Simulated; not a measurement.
# MnAuSn3, PBE: a self-consistent calculation at fixed positions

Program: an electronic-structure code (development build), plane waves with its own PAW datasets. The cell is a known structure type with other elements put in, at an estimated volume. It was generated, and needn't be a real material.

## Input

Lengths are in Å, energies in eV and positions fractional. Keys for the starting density, mixing and convergence are left out.

```yaml
crystal:
  lattice:
    - [0.0, 4.619467, 0.0]
    - [4.619467, 0.0, 0.0]
    - [2.309734, 2.309734, -5.135222]
  atoms:
    - { symbol: Mn, position: [0.0, 0.0, 0.0] }
    - { symbol: Au, position: [0.35808, 0.35808, 0.28384] }
    - { symbol: Sn, position: [0.60039, 0.60039, 0.79922] }
    - { symbol: Sn, position: [0.24971, 0.74971, 0.50058] }
    - { symbol: Sn, position: [0.74971, 0.24971, 0.50058] }
kpoints:
  mp_grid: { grid: [4, 4, 4], shift: [0.0, 0.0, 0.0] }
magnetization:
  spin_polarized: false
scf:
  occupations: { method: tetrahedron }
  lower_state_search: "off"
hamiltonian:
  pseudopotentials: { kind: paw }
  xc: pbe
basis:
  ecutwfc: 420
```

## Result

- Free energy: -35114.6194 eV per cell, -7022.9239 eV per atom (its zero depends on the PAW datasets)
- Valence electrons: 76
- k-points at the start of the run: 13
- Spin: not polarised

Electrons near each atom are the smooth valence density's integral over a sphere (radii in Å: Mn 1.40, Au 1.40, Sn 1.40). The spheres may overlap, only waves up to 11 Å⁻¹ are summed, and the values aren't ionic charges.

| Atom | Electrons |
|---|---|
| Mn 1 | 13.84 |
| Au 2 | 18.26 |
| Sn 3 | 12.53 |
| Sn 4 | 12.48 |
| Sn 5 | 12.48 |

Long-wave Fourier components of the smooth valence density, as its integral over the cell times exp(-iG·r), in electrons:

| h k l | d, Å | Re | Im |
|---|---|---|---|
| 0 0 1 | 5.135 | -9.43 | -4.70 |
| 0 1 0 | 4.213 | -5.31 | -5.33 |
| 1 0 0 | 4.213 | -5.31 | -5.33 |
| 1 0 1 | 4.213 | -5.31 | 5.33 |
| 0 1 1 | 4.213 | -5.31 | 5.33 |
| 1 1 1 | 3.267 | 14.7 | 0.00 |
| 1 -1 0 | 3.267 | 14.7 | 0.00 |
| 1 1 0 | 2.756 | 24.8 | 3.42 |
| 1 1 2 | 2.756 | 24.8 | -3.42 |
| 1 -1 1 | 2.756 | 24.8 | -3.42 |
| 1 -1 -1 | 2.756 | 24.8 | 3.42 |
| 0 1 -1 | 2.751 | 21.8 | 2.29 |
| 1 0 2 | 2.751 | 21.8 | -2.29 |
| 1 0 -1 | 2.751 | 21.8 | 2.29 |

This state isn't known to be the ground state.
